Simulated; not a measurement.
# Cu2Y2Ir2, HSE06: a self-consistent calculation at fixed positions

Program: an electronic-structure code (development build), plane waves with its own PAW datasets. The cell is a known structure type with other elements put in, at an estimated volume. It was generated, and needn't be a real material.

## Input

Lengths are in Å, energies in eV and positions fractional. Keys for the starting density, mixing and convergence are left out.

```yaml
crystal:
  lattice:
    - [4.169891, 0.0, 0.0]
    - [-2.084945, 3.611234, 0.0]
    - [0.0, 0.0, 7.489112]
  atoms:
    - { symbol: Cu, position: [0.3333, 0.6667, 0.25] }
    - { symbol: Cu, position: [0.6666, 0.3333, 0.75] }
    - { symbol: "Y", position: [0.0, 0.0, 0.0] }
    - { symbol: "Y", position: [0.0, 0.0, 0.5] }
    - { symbol: Ir, position: [0.3333, 0.6667, 0.75] }
    - { symbol: Ir, position: [0.6666, 0.3333, 0.25] }
kpoints:
  mp_grid: { grid: [3, 3, 2], shift: [0, 0, 0] }
magnetization:
  spin_polarized: false
scf:
  occupations: { method: gaussian, width: 0.0149 }
hamiltonian:
  pseudopotentials: { kind: paw }
  xc: hse06
basis:
  ecutwfc: 420
```

## Result

The hybrid ran on the mesh above. Its free energy and density were then corrected to a 5×5×3 mesh, by adding the change that a PBE run showed between the two meshes.

- Free energy: -44826.9465 eV per cell, -7471.1577 eV per atom (its zero depends on the PAW datasets)
- Valence electrons: 94
- k-points at the start of the run: 8
- Spin: not polarised

Electrons near each atom are the smooth valence density's integral over a sphere (radii in Å: Cu 1.40, Y 1.40, Ir 1.40). The spheres may overlap, only waves up to 11 Å⁻¹ are summed, and the values aren't ionic charges.

| Atom | Electrons |
|---|---|
| Cu 1 | 19.03 |
| Cu 2 | 19.03 |
| Y 3 | 8.82 |
| Y 4 | 8.82 |
| Ir 5 | 16.16 |
| Ir 6 | 16.16 |

Long-wave Fourier components of the smooth valence density, as its integral over the cell times exp(-iG·r), in electrons:

| h k l | d, Å | Re | Im |
|---|---|---|---|
| 0 0 2 | 3.745 | -42.9 | 0.00 |
| 0 1 0 | 3.611 | -14.8 | 0.00 |
| 1 0 0 | 3.611 | -14.9 | -0.01 |
| 1 -1 0 | 3.611 | -14.9 | -0.01 |
| 0 1 1 | 3.253 | 7.47 | 0.00 |
| 0 1 -1 | 3.253 | -7.47 | 0.00 |
| 1 -1 1 | 3.253 | 7.48 | 0.00 |
| 1 -1 -1 | 3.253 | -7.48 | 0.00 |
| 1 0 1 | 3.253 | -7.48 | 0.00 |
| 1 0 -1 | 3.253 | 7.48 | 0.00 |
| 0 1 2 | 2.599 | 30.7 | 0.00 |
| 0 1 -2 | 2.599 | 30.7 | 0.00 |
| 1 -1 2 | 2.599 | 30.7 | 0.01 |
| 1 -1 -2 | 2.599 | 30.7 | 0.01 |

This state isn't known to be the ground state.
